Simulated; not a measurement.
# Li2Be2B2O6, r2SCAN: a self-consistent calculation at fixed positions

Program: an electronic-structure code (development build), plane waves with its own PAW datasets. The cell is strained, with displaced atoms. It was generated, and needn't be a real material.

## Input

Lengths are in Å, energies in eV and positions fractional. Keys for the starting density, mixing and convergence are left out.

```yaml
crystal:
  lattice:
    - [4.751733, 0.001903, 0.007557]
    - [2.333785, 4.226773, 0.030432]
    - [1.879289, 1.573779, 5.554955]
  atoms:
    - { symbol: Li, position: [0.746011, 0.114818, 0.149262] }
    - { symbol: Li, position: [0.270002, 0.863534, 0.843344] }
    - { symbol: Be, position: [0.388733, 0.710835, 0.335695] }
    - { symbol: Be, position: [0.654527, 0.262238, 0.6733] }
    - { symbol: B, position: [0.06787, 0.412073, 0.25274] }
    - { symbol: B, position: [0.927778, 0.593079, 0.728913] }
    - { symbol: O, position: [0.11642, 0.68797, 0.214698] }
    - { symbol: O, position: [0.867742, 0.311625, 0.793732] }
    - { symbol: O, position: [0.321836, 0.084307, 0.264401] }
    - { symbol: O, position: [0.654418, 0.923768, 0.730511] }
    - { symbol: O, position: [0.272533, 0.594554, 0.646341] }
    - { symbol: O, position: [0.729808, 0.424792, 0.340057] }
kpoints:
  mp_grid: { grid: [5, 5, 3], shift: [0.0, 0.5, 0.5] }
magnetization:
  spin_polarized: false
scf:
  occupations: { method: fermi_dirac }
  lower_state_search: "off"
hamiltonian:
  pseudopotentials: { kind: paw }
  xc: r2scan
total_charge: -1
basis:
  ecutwfc: 500
```

## Result

- Free energy: -4328.1293 eV per cell, -360.6774 eV per atom (its zero depends on the PAW datasets)
- Energy extrapolated to zero smearing: -4328.0806 eV per cell
- Valence electrons: 53
- k-points at the start of the run: 38
- Spin: not polarised

Electrons near each atom are the smooth valence density's integral over a sphere (radii in Å: Li 1.40, Be 1.31, B 1.15, O 0.95). The spheres may overlap, only waves up to 11 Å⁻¹ are summed, and the values aren't ionic charges.

| Atom | Electrons |
|---|---|
| Li 1 | 3.40 |
| Li 2 | 3.46 |
| Be 3 | 4.54 |
| Be 4 | 4.34 |
| B 5 | 4.63 |
| B 6 | 4.21 |
| O 7 | 5.96 |
| O 8 | 5.98 |
| O 9 | 5.94 |
| O 10 | 5.92 |
| O 11 | 5.88 |
| O 12 | 5.95 |

Long-wave Fourier components of the smooth valence density, as its integral over the cell times exp(-iG·r), in electrons:

| h k l | d, Å | Re | Im |
|---|---|---|---|
| 0 0 1 | 5.542 | -3.55 | -0.30 |
| 1 0 0 | 4.108 | 2.39 | 0.17 |
| 0 1 0 | 4.059 | -3.90 | 0.57 |
| 1 1 1 | 3.946 | -2.07 | 0.51 |
| 0 1 1 | 3.821 | 2.20 | -0.21 |
| 1 1 0 | 3.776 | 2.27 | -0.64 |
| 1 0 1 | 3.578 | -2.76 | -0.65 |
| 1 0 -1 | 3.078 | 8.38 | 1.53 |
| 0 1 -1 | 2.910 | 6.72 | -1.25 |
| 1 1 2 | 2.847 | 17.6 | 1.10 |
| 0 0 2 | 2.771 | -22.6 | -0.34 |
| 1 1 -1 | 2.661 | 0.11 | -0.63 |
| 0 1 2 | 2.659 | 4.45 | -0.45 |
| 1 0 2 | 2.484 | -6.73 | -0.26 |

This state isn't known to be the ground state.
